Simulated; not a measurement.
# Zn8Tb, r2SCAN: a self-consistent calculation at fixed positions

Program: an electronic-structure code (development build), plane waves with its own PAW datasets. The system is an isolated atom, molecule or cluster in a periodic box.

## Input

Lengths are in Å, energies in eV and positions fractional. Keys for the starting density, mixing and convergence are left out.

```yaml
crystal:
  lattice:
    - [15.863388, 0.0, 0.0]
    - [0.0, 15.729602, 0.0]
    - [0.0, 0.0, 16.152673]
  atoms:
    - { symbol: Zn, position: [0.620786027, 0.381644083, 0.423431738] }
    - { symbol: Zn, position: [0.677187395, 0.553047716, 0.540215403] }
    - { symbol: Zn, position: [0.472596418, 0.325558246, 0.564323187] }
    - { symbol: Zn, position: [0.522600469, 0.493217235, 0.682968772] }
    - { symbol: Zn, position: [0.47752916, 0.511477481, 0.317031228] }
    - { symbol: Zn, position: [0.529240311, 0.674441754, 0.447990413] }
    - { symbol: Zn, position: [0.322812605, 0.448024922, 0.464780128] }
    - { symbol: Zn, position: [0.374769916, 0.62250942, 0.587796628] }
    - { symbol: Tb, position: [0.501274361, 0.49754189, 0.503603253] }
kpoints:
  mp_grid: { grid: [1, 1, 1], shift: [0.0, 0.0, 0.0] }
magnetization:
  spin_polarized: false
scf:
  occupations: { method: gaussian, width: 0.0158 }
hamiltonian:
  pseudopotentials: { kind: paw }
  xc: r2scan
basis:
  ecutwfc: 500
```

## Result

- Free energy: -36545.3751 eV per cell, -4060.5972 eV per atom (its zero depends on the PAW datasets)
- Energy extrapolated to zero smearing: -36545.3692 eV per cell
- Valence electrons: 115
- k-points at the start of the run: 1
- Spin: not polarised

Electrons near each atom are the smooth valence density's integral over a sphere (radii in Å: Zn 1.40, Tb 1.40). The spheres may overlap, only waves up to 11 Å⁻¹ are summed, and the values aren't ionic charges.

| Atom | Electrons |
|---|---|
| Zn 1 | 10.88 |
| Zn 2 | 10.86 |
| Zn 3 | 10.88 |
| Zn 4 | 10.87 |
| Zn 5 | 10.86 |
| Zn 6 | 10.87 |
| Zn 7 | 10.86 |
| Zn 8 | 10.84 |
| Tb 9 | 16.82 |

Long-wave Fourier components of the smooth valence density, as its integral over the cell times exp(-iG·r), in electrons:

| h k l | d, Å | Re | Im |
|---|---|---|---|
| 0 0 1 | 16.153 | -93.8 | 2.37 |
| 1 0 0 | 15.863 | -92.5 | 0.06 |
| 0 1 0 | 15.730 | -92.4 | 0.36 |
| 1 0 1 | 11.318 | 75.0 | -2.15 |
| 1 0 -1 | 11.318 | 71.8 | 1.47 |
| 0 1 1 | 11.269 | 72.7 | -1.67 |
| 0 1 -1 | 11.269 | 74.7 | 1.46 |
| 1 1 0 | 11.169 | 74.3 | -0.26 |
| 1 -1 0 | 11.169 | 72.5 | -0.11 |
| 1 1 1 | 9.187 | -57.1 | 1.67 |
| 1 1 -1 | 9.187 | -55.2 | -1.12 |
| 1 -1 1 | 9.187 | -53.5 | 1.31 |
| 1 -1 -1 | 9.187 | -59.6 | -0.54 |
| 0 0 2 | 8.076 | 50.7 | -3.55 |

This state isn't known to be the ground state.
